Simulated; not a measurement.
# ReO6MgSr2, PBE: a self-consistent calculation at fixed positions

Program: an electronic-structure code (development build), plane waves with its own PAW datasets. The cell is a slab in vacuum. It was generated, and needn't be a real material.

## Input

Lengths are in Å, energies in eV and positions fractional. Keys for the starting density, mixing and convergence are left out.

```yaml
crystal:
  lattice:
    - [5.510855, 0.0, 0.0]
    - [2.723153, -9.275276, 0.0]
    - [0.0, 0.0, 14.517884]
  atoms:
    - { symbol: Re, position: [0.971875, 0.949892, 0.02876] }
    - { symbol: O, position: [0.152297, 0.076962, 0.060249] }
    - { symbol: O, position: [0.035937, 0.35741, 0.145369] }
    - { symbol: O, position: [0.49276, 0.36048, 0.134895] }
    - { symbol: O, position: [0.649279, 0.082894, 0.060095] }
    - { symbol: Mg, position: [0.319452, 0.213473, 0.099513] }
    - { symbol: O, position: [0.012735, 0.84692, 0.135555] }
    - { symbol: O, position: [0.639244, 0.580279, 0.062878] }
    - { symbol: Sr, position: [0.516051, 0.858948, 0.152471] }
    - { symbol: Sr, position: [0.148544, 0.579913, 0.058595] }
kpoints:
  mp_grid: { grid: [4, 2, 1], shift: [0.0, 0.5, 0.0] }
magnetization:
  spin_polarized: false
scf:
  occupations: { method: fermi_dirac }
  lower_state_search: "off"
hamiltonian:
  pseudopotentials: { kind: paw }
  xc: pbe
basis:
  ecutwfc: 420
```

## Result

- Free energy: -23277.7776 eV per cell, -2327.7778 eV per atom (its zero depends on the PAW datasets)
- Energy extrapolated to zero smearing: -23277.5670 eV per cell
- Valence electrons: 81
- k-points at the start of the run: 4
- Spin: not polarised

Electrons near each atom are the smooth valence density's integral over a sphere (radii in Å: Re 1.40, O 0.95, Mg 1.40, Sr 1.40). The spheres may overlap, only waves up to 11 Å⁻¹ are summed, and the values aren't ionic charges.

| Atom | Electrons |
|---|---|
| Re 1 | 14.14 |
| O 2 | 5.70 |
| O 3 | 5.38 |
| O 4 | 5.34 |
| O 5 | 5.61 |
| Mg 6 | 9.94 |
| O 7 | 5.69 |
| O 8 | 5.34 |
| Sr 9 | 7.94 |
| Sr 10 | 7.97 |

Long-wave Fourier components of the smooth valence density, as its integral over the cell times exp(-iG·r), in electrons:

| h k l | d, Å | Re | Im |
|---|---|---|---|
| 0 0 1 | 14.518 | 64.8 | -39.9 |
| 0 1 0 | 9.275 | 13.7 | -1.15 |
| 0 1 1 | 7.816 | 10.0 | -4.09 |
| 0 1 -1 | 7.816 | 14.9 | 2.68 |
| 0 0 2 | 7.259 | 28.2 | -56.2 |
| 0 1 2 | 5.716 | 5.09 | -4.22 |
| 0 1 -2 | 5.716 | 14.4 | 6.25 |
| 1 0 0 | 5.288 | 6.99 | -8.17 |
| 1 1 0 | 5.278 | 0.00 | 9.07 |
| 1 0 1 | 4.968 | 2.62 | -4.97 |
| 1 0 -1 | 4.968 | 13.3 | -7.37 |
| 1 1 1 | 4.960 | 4.82 | 13.9 |
| 1 1 -1 | 4.960 | 0.48 | 3.75 |
| 0 0 3 | 4.839 | -3.86 | -45.4 |

This state isn't known to be the ground state.
